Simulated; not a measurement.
# BeK4P2, HSE06: a self-consistent calculation at fixed positions

Program: an electronic-structure code (development build), plane waves with its own PAW datasets. The cell is a known structure type with other elements put in, then strained and with its atoms displaced. It was generated, and needn't be a real material.

## Input

Lengths are in Å, energies in eV and positions fractional. Keys for the starting density, mixing and convergence are left out.

```yaml
crystal:
  lattice:
    - [2.84594, 4.897538, 0.06496]
    - [-2.862624, 4.907171, 0.069951]
    - [-0.001995, -3.150314, 8.420573]
  atoms:
    - { symbol: Be, position: [0.041978, 0.952728, 0.999718] }
    - { symbol: K, position: [0.361454, 0.396452, 0.144332] }
    - { symbol: K, position: [0.647508, 0.584674, 0.889723] }
    - { symbol: P, position: [0.11697, 0.090355, 0.239635] }
    - { symbol: P, position: [0.903894, 0.940233, 0.739943] }
    - { symbol: K, position: [0.162621, 0.23147, 0.59579] }
    - { symbol: K, position: [0.762285, 0.819572, 0.382577] }
kpoints:
  mp_grid: { grid: [2, 2, 1], shift: [0, 0, 0] }
magnetization:
  spin_polarized: false
scf:
  occupations: { method: fermi_dirac, width: 0.0101 }
hamiltonian:
  pseudopotentials: { kind: paw }
  xc: hse06
basis:
  ecutwfc: 420
```

## Result

The hybrid ran on the mesh above. Its free energy and density were then corrected to a 4×4×2 mesh, by adding the change that a PBE run showed between the two meshes.

- Free energy: -7762.0224 eV per cell, -1108.8603 eV per atom (its zero depends on the PAW datasets)
- Valence electrons: 48
- k-points at the start of the run: 4
- Spin: not polarised

Electrons near each atom are the smooth valence density's integral over a sphere (radii in Å: Be 1.31, K 1.40, P 1.39). The spheres may overlap, only waves up to 11 Å⁻¹ are summed, and the values aren't ionic charges.

| Atom | Electrons |
|---|---|
| Be 1 | 1.81 |
| K 2 | 7.84 |
| K 3 | 7.83 |
| P 4 | 4.44 |
| P 5 | 4.31 |
| K 6 | 7.85 |
| K 7 | 7.85 |

Long-wave Fourier components of the smooth valence density, as its integral over the cell times exp(-iG·r), in electrons:

| h k l | d, Å | Re | Im |
|---|---|---|---|
| 0 0 1 | 8.463 | 0.26 | -1.99 |
| 0 1 0 | 4.863 | 0.17 | -1.54 |
| 1 0 0 | 4.847 | 2.58 | 0.50 |
| 1 1 -1 | 4.787 | 3.03 | -2.66 |
| 1 1 0 | 4.615 | -6.00 | -1.30 |
| 0 1 -1 | 4.580 | -8.65 | 1.84 |
| 1 0 -1 | 4.573 | -3.87 | -2.51 |
| 0 0 2 | 4.232 | -3.16 | -0.40 |
| 0 1 1 | 3.928 | -9.16 | 0.37 |
| 1 0 1 | 3.915 | -10.9 | 2.74 |
| 1 1 -2 | 3.828 | -8.90 | -2.48 |
| 1 1 1 | 3.576 | 16.5 | 1.37 |
| 0 1 -2 | 3.514 | 13.8 | -0.41 |
| 1 0 -2 | 3.514 | 17.3 | 3.42 |

This state isn't known to be the ground state.
